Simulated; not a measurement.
# NiF, a composed functional: a self-consistent calculation at fixed positions

Program: an electronic-structure code (development build), plane waves with its own PAW datasets. The cell is a known structure type with other elements put in, at an estimated volume. It was generated, and needn't be a real material.

## Input

Lengths are in Å, energies in eV and positions fractional. Keys for the starting density, mixing and convergence are left out.

```yaml
crystal:
  lattice:
    - [0.0, 2.03541581, 2.03541581]
    - [2.03541581, 0.0, 2.03541581]
    - [2.03541581, 2.03541581, 0.0]
  atoms:
    - { symbol: Ni, position: [0.0, 0.0, 0.0] }
    - { symbol: F, position: [0.25, 0.25, 0.25] }
kpoints:
  mp_grid: { grid: [8, 8, 8], shift: [0.0, 0.0, 0.0] }
magnetization:
  spin_polarized: false
scf:
  occupations: { method: fermi_dirac }
  lower_state_search: "off"
hamiltonian:
  pseudopotentials: { kind: paw }
  xc: { exchange: { slater: 0.7, rpw86: 0.3 }, correlation: lda }
basis:
  ecutwfc: 420
```

## Result

- Free energy: -6609.6110 eV per cell, -3304.8055 eV per atom (its zero depends on the PAW datasets)
- Energy extrapolated to zero smearing: -6609.5594 eV per cell
- Valence electrons: 25
- k-points at the start of the run: 29
- Spin: not polarised

Electrons near each atom are the smooth valence density's integral over a sphere (radii in Å: Ni 1.38, F 0.96). The spheres may overlap, only waves up to 11 Å⁻¹ are summed, and the values aren't ionic charges.

| Atom | Electrons |
|---|---|
| Ni 1 | 19.45 |
| F 2 | 7.06 |

Long-wave Fourier components of the smooth valence density, as its integral over the cell times exp(-iG·r), in electrons:

| h k l | d, Å | Re | Im |
|---|---|---|---|
| 0 0 1 | 2.350 | 11.9 | -4.55 |
| 0 1 0 | 2.350 | 11.9 | -4.55 |
| 1 0 0 | 2.350 | 11.9 | -4.55 |
| 1 1 1 | 2.350 | 11.9 | 4.55 |
| 0 1 1 | 2.035 | 6.68 | 0.00 |
| 1 0 1 | 2.035 | 6.68 | 0.00 |
| 1 1 0 | 2.035 | 6.68 | 0.00 |
| 0 1 -1 | 1.439 | 10.0 | 0.00 |
| 1 0 -1 | 1.439 | 10.0 | 0.00 |
| 1 1 2 | 1.439 | 10.0 | 0.00 |
| 1 2 1 | 1.439 | 10.0 | 0.00 |
| 1 -1 0 | 1.439 | 10.0 | 0.00 |
| 2 1 1 | 1.439 | 10.0 | 0.00 |
| 1 1 -1 | 1.227 | 5.89 | -1.80 |

This state isn't known to be the ground state.
